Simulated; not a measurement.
# O2, a composed functional: a self-consistent calculation at fixed positions

Program: an electronic-structure code (development build), plane waves with its own PAW datasets. The system is an isolated atom, molecule or cluster in a periodic box.

## Input

Lengths are in Å, energies in eV and positions fractional. Keys for the starting density, mixing and convergence are left out.

```yaml
crystal:
  lattice:
    - [9.555909, 0.0, 0.0]
    - [0.0, 9.555909, 0.0]
    - [0.0, 0.0, 9.555909]
  atoms:
    - { symbol: O, position: [0.5, 0.5, 0.432728759], spin: 1.0 }
    - { symbol: O, position: [0.5, 0.5, 0.567271241], spin: 1.0 }
kpoints:
  mp_grid: { grid: [1, 1, 1], shift: [0, 0, 0] }
magnetization:
  spin_polarized: true
scf:
  occupations: { method: fermi_dirac, width: 0.0696 }
hamiltonian:
  pseudopotentials: { kind: paw }
  xc:
    exchange: pbe
    correlation: pbe
    exx: { coeff: 0.204, omega: 0.11 }
basis:
  ecutwfc: 420
```

## Result

- Free energy: -1129.1955 eV per cell, -564.5977 eV per atom (its zero depends on the PAW datasets)
- Valence electrons: 12
- k-points at the start of the run: 1
- Spin: collinear
- Total spin moment of the cell: about 2.0 μB

Electrons near each atom are the smooth valence density's integral over a sphere (radii in Å: O 0.95). The spheres may overlap, only waves up to 11 Å⁻¹ are summed, and the values aren't ionic charges. The spin moments are the program's own, from other spheres that don't overlap.

| Atom | Electrons | Spin moment, μB |
|---|---|---|
| O 1 | 5.67 | 0.62 |
| O 2 | 5.67 | 0.62 |

Long-wave Fourier components of the smooth valence density, as its integral over the cell times exp(-iG·r), in electrons:

| h k l | d, Å | Re | Im |
|---|---|---|---|
| 0 0 1 | 9.556 | -10.5 | 0.00 |
| 0 1 0 | 9.556 | -11.6 | 0.00 |
| 1 0 0 | 9.556 | -11.6 | 0.00 |
| 0 1 1 | 6.757 | 10.2 | 0.00 |
| 0 1 -1 | 6.757 | 10.2 | 0.00 |
| 1 0 1 | 6.757 | 10.2 | 0.00 |
| 1 0 -1 | 6.757 | 10.2 | 0.00 |
| 1 1 0 | 6.757 | 11.1 | 0.00 |
| 1 -1 0 | 6.757 | 11.1 | 0.00 |
| 1 1 1 | 5.517 | -9.79 | 0.00 |
| 1 1 -1 | 5.517 | -9.79 | 0.00 |
| 1 -1 1 | 5.517 | -9.79 | 0.00 |
| 1 -1 -1 | 5.517 | -9.79 | 0.00 |
| 0 0 2 | 4.778 | 6.83 | 0.00 |

This state isn't known to be the ground state.
